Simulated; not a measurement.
# Rb2NaF6Cr, a composed functional: a self-consistent calculation at fixed positions

Program: an electronic-structure code (development build), plane waves with its own PAW datasets. The cell is a crystal's, with a point defect. It was generated, and needn't be a real material.

## Input

Lengths are in Å, energies in eV and positions fractional. Keys for the starting density, mixing and convergence are left out.

```yaml
crystal:
  lattice:
    - [0.02216, 4.183056, 4.383697]
    - [4.122865, 0.05977, 4.346087]
    - [4.152422, 4.175002, 0.030213]
  atoms:
    - { symbol: Rb, position: [0.268368, 0.223655, 0.241058] }
    - { symbol: Rb, position: [0.767773, 0.750097, 0.748014] }
    - { symbol: Na, position: [0.492583, 0.486195, 0.519205] }
    - { symbol: F, position: [0.002992, 0.019864, 0.990049] }
    - { symbol: F, position: [0.788372, 0.220874, 0.218589] }
    - { symbol: F, position: [0.235652, 0.76719, 0.225053] }
    - { symbol: F, position: [0.231098, 0.783538, 0.777778] }
    - { symbol: F, position: [0.760964, 0.260226, 0.765977] }
    - { symbol: F, position: [0.210096, 0.249174, 0.779222] }
    - { symbol: Cr, position: [0.779597, 0.786665, 0.225154] }
kpoints:
  mp_grid: { grid: [4, 4, 4], shift: [0.0, 0.0, 0.0] }
magnetization:
  spin_polarized: false
scf:
  occupations: { method: gaussian, width: 0.0157 }
  lower_state_search: "off"
hamiltonian:
  pseudopotentials: { kind: paw }
  xc:
    exchange: { pbe: { weight: 1.0, kappa: 0.615, mu: 0.1834 } }
    correlation: lda
basis:
  ecutwfc: 420
```

## Result

- Free energy: -16325.5891 eV per cell, -1632.5589 eV per atom (its zero depends on the PAW datasets)
- Energy extrapolated to zero smearing: -16325.5877 eV per cell
- Valence electrons: 83
- k-points at the start of the run: 36
- Spin: not polarised

Electrons near each atom are the smooth valence density's integral over a sphere (radii in Å: Rb 1.40, Na 1.40, F 0.96, Cr 1.40). The spheres may overlap, only waves up to 11 Å⁻¹ are summed, and the values aren't ionic charges.

| Atom | Electrons |
|---|---|
| Rb 1 | 7.50 |
| Rb 2 | 7.50 |
| Na 3 | 8.56 |
| F 4 | 6.55 |
| F 5 | 6.63 |
| F 6 | 6.65 |
| F 7 | 6.63 |
| F 8 | 6.66 |
| F 9 | 6.67 |
| Cr 10 | 12.88 |

Long-wave Fourier components of the smooth valence density, as the integral over the cell of the density times exp(-iG·r), in electrons:

| h k l | d, Å | Re | Im |
|---|---|---|---|
| 1 1 1 | 4.899 | 5.65 | 3.70 |
| 1 0 0 | 4.862 | 5.58 | 4.31 |
| 0 0 1 | 4.854 | 5.89 | -3.46 |
| 0 1 0 | 4.806 | 5.01 | 3.22 |
| 1 1 0 | 4.349 | 10.7 | 1.55 |
| 1 0 1 | 4.149 | 19.3 | -0.36 |
| 0 1 1 | 4.126 | 20.0 | -4.57 |
| 2 1 1 | 3.026 | 6.65 | 0.35 |
| 1 0 -1 | 2.996 | 6.95 | 0.89 |
| 1 2 1 | 2.991 | 6.84 | 3.71 |
| 0 1 -1 | 2.978 | 5.90 | 4.36 |
| 1 1 2 | 2.944 | 14.1 | -1.35 |
| 1 -1 0 | 2.907 | 13.2 | -0.10 |
| 2 2 1 | 2.612 | -2.64 | -4.38 |

This state isn't known to be the ground state. Spin polarisation was switched off, and a magnetic state may lie much lower.
